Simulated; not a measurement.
# F3PrCrP2Pd2Sr, LDA: a self-consistent calculation at fixed positions

Program: an electronic-structure code (development build), plane waves with its own PAW datasets. The cell is a stack of two films. It was generated, and needn't be a real material.

## Input

Lengths are in Å, energies in eV and positions fractional. Keys for the starting density, mixing and convergence are left out.

```yaml
crystal:
  lattice:
    - [4.097961, -0.163409, -0.031255]
    - [-0.163409, 4.212308, -0.06123]
    - [-0.073624, -0.144233, 9.725838]
  atoms:
    - { symbol: F, position: [0.791687, 0.808082, 0.299397] }
    - { symbol: F, position: [0.789824, 0.307157, 0.098515] }
    - { symbol: F, position: [0.299707, 0.305754, 0.30402] }
    - { symbol: Pr, position: [0.289126, 0.798244, 0.097772], spin: 2.0 }
    - { symbol: Cr, position: [0.804105, 0.308211, 0.304452], spin: -3.0 }
    - { symbol: P, position: [0.609523, 0.262988, 0.870052] }
    - { symbol: P, position: [0.603847, 0.244099, 0.638933] }
    - { symbol: Pd, position: [0.615086, 0.75231, 0.499655], spin: -1.0 }
    - { symbol: Pd, position: [0.114838, 0.256193, 0.499471], spin: 1.0 }
    - { symbol: Sr, position: [0.11455, 0.742649, 0.754933] }
kpoints:
  mp_grid: { grid: [5, 4, 2], shift: [0.0, 0.5, 0.0] }
magnetization:
  spin_polarized: true
scf:
  occupations: { method: gaussian, width: 0.0821 }
hamiltonian:
  pseudopotentials: { kind: paw }
  xc: lda
basis:
  ecutwfc: 420
```

## Result

- Free energy: -31044.6058 eV per cell, -3104.4606 eV per atom (its zero depends on the PAW datasets)
- Energy extrapolated to zero smearing: -31044.5886 eV per cell
- Valence electrons: 104
- k-points at the start of the run: 20
- Spin: collinear
- Total spin moment of the cell: about -0.7 μB

Electrons near each atom are the smooth valence density's integral over a sphere (radii in Å: F 0.96, Pr 1.40, Cr 1.40, P 1.39, Pd 1.40, Sr 1.40). The spheres may overlap, only waves up to 11 Å⁻¹ are summed, and the values aren't ionic charges. The spin moments are the program's own, from other spheres that don't overlap.

| Atom | Electrons | Spin moment, μB |
|---|---|---|
| F 1 | 6.72 | -0.05 |
| F 2 | 6.68 | -0.03 |
| F 3 | 6.74 | -0.04 |
| Pr 4 | 10.40 | 2.54 |
| Cr 5 | 13.75 | -2.81 |
| P 6 | 4.49 | -0.02 |
| P 7 | 4.83 | 0.04 |
| Pd 8 | 17.42 | 0.01 |
| Pd 9 | 17.59 | 0.01 |
| Sr 10 | 8.14 | 0.01 |

Long-wave Fourier components of the smooth valence density, as its integral over the cell times exp(-iG·r), in electrons:

| h k l | d, Å | Re | Im |
|---|---|---|---|
| 0 0 1 | 9.722 | -27.6 | -20.3 |
| 0 0 2 | 4.861 | 8.41 | 1.31 |
| 0 1 0 | 4.201 | -4.43 | -7.98 |
| 1 0 0 | 4.088 | 3.19 | 8.22 |
| 0 1 -1 | 3.900 | 12.1 | 1.73 |
| 0 1 1 | 3.814 | -8.93 | 7.79 |
| 1 0 -1 | 3.792 | -11.6 | -2.76 |
| 1 0 1 | 3.746 | 8.88 | -5.97 |
| 0 0 3 | 3.241 | -10.7 | -2.74 |
| 0 1 -2 | 3.227 | -4.08 | 5.17 |
| 1 0 -2 | 3.155 | 0.28 | -6.78 |
| 0 1 2 | 3.132 | 8.81 | 0.39 |
| 1 0 2 | 3.103 | -11.5 | -2.45 |
| 1 -1 0 | 3.053 | -0.35 | 11.4 |

This state isn't known to be the ground state. An open f shell has many self-consistent states, and a run often ends in a higher one.
